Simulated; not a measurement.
# Pd4Be4, HSE06: a self-consistent calculation at fixed positions

Program: an electronic-structure code (development build), plane waves with its own PAW datasets. The cell is a known structure type with other elements put in, then strained and with its atoms displaced. It was generated, and needn't be a real material.

## Input

Lengths are in Å, energies in eV and positions fractional. Keys for the starting density, mixing and convergence are left out.

```yaml
crystal:
  lattice:
    - [4.407858, -0.021454, -0.009214]
    - [-0.021454, 4.506625, 0.039031]
    - [-0.009214, 0.039031, 4.435997]
  atoms:
    - { symbol: Pd, position: [0.148217, 0.158341, 0.102525] }
    - { symbol: Pd, position: [0.294571, 0.81237, 0.669348] }
    - { symbol: Pd, position: [0.631068, 0.33459, 0.86042] }
    - { symbol: Pd, position: [0.845457, 0.680229, 0.342468] }
    - { symbol: Be, position: [0.861671, 0.862523, 0.859354] }
    - { symbol: Be, position: [0.652605, 0.175646, 0.329791] }
    - { symbol: Be, position: [0.364049, 0.644374, 0.137472] }
    - { symbol: Be, position: [0.198129, 0.338224, 0.672474] }
kpoints:
  mp_grid: { grid: [3, 3, 3], shift: [0, 0, 0] }
magnetization:
  spin_polarized: false
scf:
  occupations: { method: gaussian, width: 0.0294 }
hamiltonian:
  pseudopotentials: { kind: paw }
  xc: hse06
basis:
  ecutwfc: 420
```

## Result

The hybrid ran on the mesh above. Its free energy and density were then corrected to a 4×4×4 mesh, by adding the change that a PBE run showed between the two meshes.

- Free energy: -28275.2200 eV per cell, -3534.4025 eV per atom (its zero depends on the PAW datasets)
- Valence electrons: 80
- k-points at the start of the run: 14
- Spin: not polarised

Electrons near each atom are the smooth valence density's integral over a sphere (radii in Å: Pd 1.40, Be 1.31). The spheres may overlap, only waves up to 11 Å⁻¹ are summed, and the values aren't ionic charges.

| Atom | Electrons |
|---|---|
| Pd 1 | 17.89 |
| Pd 2 | 17.82 |
| Pd 3 | 17.85 |
| Pd 4 | 17.68 |
| Be 5 | 2.58 |
| Be 6 | 2.19 |
| Be 7 | 2.38 |
| Be 8 | 2.73 |

Long-wave Fourier components of the smooth valence density, as its integral over the cell times exp(-iG·r), in electrons:

| h k l | d, Å | Re | Im |
|---|---|---|---|
| 0 1 0 | 4.506 | -0.13 | 1.69 |
| 0 0 1 | 4.436 | 6.36 | 3.07 |
| 1 0 0 | 4.408 | 2.71 | -3.14 |
| 0 1 1 | 3.189 | 3.31 | -25.6 |
| 1 -1 0 | 3.166 | 3.10 | -21.7 |
| 1 1 0 | 3.136 | 5.39 | -12.9 |
| 0 1 -1 | 3.134 | 0.66 | -24.8 |
| 1 0 -1 | 3.133 | -7.76 | 16.2 |
| 1 0 1 | 3.120 | 4.66 | -20.0 |
| 1 -1 -1 | 2.596 | 7.08 | 20.6 |
| 1 1 1 | 2.572 | 4.77 | 20.3 |
| 1 -1 1 | 2.559 | 9.99 | -20.8 |
| 1 1 -1 | 2.550 | 5.97 | -28.1 |
| 0 2 0 | 2.253 | -19.7 | -0.87 |

This state isn't known to be the ground state.
